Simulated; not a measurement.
# Pr5Rh, PBE +U: a self-consistent calculation at fixed positions

Program: an electronic-structure code (development build), plane waves with its own PAW datasets. The cell is a known structure type with other elements put in, at an estimated volume. It was generated, and needn't be a real material.

## Input

Lengths are in Å, energies in eV and positions fractional. Keys for the starting density, mixing and convergence are left out.

```yaml
crystal:
  lattice:
    - [0.0, 4.33474144, 4.33474144]
    - [4.33474144, 0.0, 4.33474144]
    - [4.33474144, 4.33474144, 0.0]
  atoms:
    - { symbol: Pr, position: [0.625, 0.625, 0.625] }
    - { symbol: Pr, position: [0.125, 0.625, 0.625] }
    - { symbol: Pr, position: [0.625, 0.625, 0.125] }
    - { symbol: Pr, position: [0.625, 0.125, 0.625] }
    - { symbol: Rh, position: [0.0, 0.0, 0.0] }
    - { symbol: Pr, position: [0.25, 0.25, 0.25] }
kpoints:
  mp_grid: { grid: [4, 4, 4], shift: [0.0, 0.0, 0.0] }
magnetization:
  spin_polarized: true
scf:
  occupations: { method: fermi_dirac }
hamiltonian:
  pseudopotentials: { kind: paw }
  xc: pbe
  hubbard:
    projectors: all-electron-ortho-atomic
    sites:
      - { species: Pr, l: f, u_eff: 3.5 }
      - { species: Rh, l: d, u_eff: 1.34 }
basis:
  ecutwfc: 420
```

## Result

- Free energy: -41068.8225 eV per cell, -6844.8037 eV per atom (its zero depends on the PAW datasets)
- Energy extrapolated to zero smearing: -41068.6657 eV per cell
- Valence electrons: 82
- k-points at the start of the run: 36 (the crystal's symmetry wasn't imposed)
- Spin: collinear
- Total spin moment of the cell: about 12.8 μB

Electrons near each atom are the smooth valence density's integral over a sphere (radii in Å: Pr 1.40, Rh 1.40). The spheres may overlap, only waves up to 11 Å⁻¹ are summed, and the values aren't ionic charges. The spin moments are the program's own, from other spheres that don't overlap.

| Atom | Electrons | Spin moment, μB |
|---|---|---|
| Pr 1 | 10.76 | 2.25 |
| Pr 2 | 10.76 | 2.25 |
| Pr 3 | 10.76 | 2.25 |
| Pr 4 | 10.76 | 2.25 |
| Rh 5 | 15.87 | 0.07 |
| Pr 6 | 10.44 | 2.36 |

Long-wave Fourier components of the smooth valence density, as its integral over the cell times exp(-iG·r), in electrons:

| h k l | d, Å | Re | Im |
|---|---|---|---|
| 0 0 1 | 5.005 | 1.17 | 3.97 |
| 0 1 0 | 5.005 | 1.17 | 3.97 |
| 1 0 0 | 5.005 | 1.17 | 3.97 |
| 1 1 1 | 5.005 | 1.17 | -3.97 |
| 0 1 1 | 4.335 | 5.34 | 0.00 |
| 1 0 1 | 4.335 | 5.33 | 0.00 |
| 1 1 0 | 4.335 | 5.33 | 0.00 |
| 0 1 -1 | 3.065 | 16.9 | 0.00 |
| 1 0 -1 | 3.065 | 16.9 | 0.00 |
| 1 1 2 | 3.065 | 16.9 | 0.00 |
| 1 2 1 | 3.065 | 16.9 | 0.00 |
| 1 -1 0 | 3.065 | 16.9 | 0.00 |
| 2 1 1 | 3.065 | 16.9 | 0.00 |
| 0 1 2 | 2.614 | 15.6 | 10.7 |

This state isn't known to be the ground state. An open f shell has many self-consistent states, and a run often ends in a higher one.
